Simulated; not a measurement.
# BeBiCa3, PBE with spin-orbit coupling: a self-consistent calculation at fixed positions

Program: an electronic-structure code (development build), plane waves with its own PAW datasets. The cell is a known structure type with other elements put in, then strained and with its atoms displaced. It was generated, and needn't be a real material.

## Input

Lengths are in Å, energies in eV and positions fractional. Keys for the starting density, mixing and convergence are left out.

```yaml
crystal:
  lattice:
    - [4.874446, 0.004745, -0.053562]
    - [0.004745, 4.931918, -0.027192]
    - [-0.053562, -0.027192, 4.921071]
  atoms:
    - { symbol: Be, position: [0.507159, 0.501493, 0.503821] }
    - { symbol: Bi, position: [0.007753, 0.992392, 0.992157] }
    - { symbol: Ca, position: [0.002468, 0.503264, 0.49431] }
    - { symbol: Ca, position: [0.499012, 0.003456, 0.500535] }
    - { symbol: Ca, position: [0.49839, 0.49916, 0.000508] }
kpoints:
  mp_grid: { grid: [4, 4, 4], shift: [0.5, 0.5, 0.5] }
magnetization:
  noncollinear: true
  spin_orbit: true
scf:
  occupations: { method: fermi_dirac }
hamiltonian:
  pseudopotentials: { kind: paw_fr }
  xc: pbe
basis:
  ecutwfc: 420
```

## Result

- Free energy: -17980.7287 eV per cell, -3596.1457 eV per atom (its zero depends on the PAW datasets)
- Energy extrapolated to zero smearing: -17980.6351 eV per cell
- Valence electrons: 47
- k-points at the start of the run: 32
- Spin: spinor wavefunctions, with every site's spin moment under 0.01 μB

Electrons near each atom are the smooth valence density's integral over a sphere (radii in Å: Be 1.31, Bi 1.40, Ca 1.40). The spheres may overlap, only waves up to 11 Å⁻¹ are summed, and the values aren't ionic charges.

| Atom | Electrons |
|---|---|
| Be 1 | 2.17 |
| Bi 2 | 13.00 |
| Ca 3 | 8.66 |
| Ca 4 | 8.65 |
| Ca 5 | 8.65 |

Long-wave Fourier components of the smooth valence density, as its integral over the cell times exp(-iG·r), in electrons:

| h k l | d, Å | Re | Im |
|---|---|---|---|
| 0 1 0 | 4.932 | 2.44 | 0.52 |
| 0 0 1 | 4.920 | 2.44 | 0.34 |
| 1 0 0 | 4.874 | 2.41 | -0.74 |
| 0 1 -1 | 3.502 | 3.96 | -0.29 |
| 1 0 -1 | 3.501 | 3.92 | -0.63 |
| 1 1 0 | 3.470 | 3.91 | 0.36 |
| 0 1 1 | 3.464 | 3.86 | 1.10 |
| 1 -1 0 | 3.463 | 3.86 | -1.09 |
| 1 0 1 | 3.425 | 3.84 | -0.21 |
| 1 1 -1 | 2.867 | 23.2 | -0.71 |
| 1 -1 -1 | 2.843 | 22.9 | -1.02 |
| 1 -1 1 | 2.822 | 22.8 | 0.04 |
| 1 1 1 | 2.805 | 22.7 | 0.35 |
| 0 2 0 | 2.466 | 20.4 | 0.24 |

A later search on this cell and these settings reached a state 2.4 meV per atom lower, so the state above isn't the ground state.
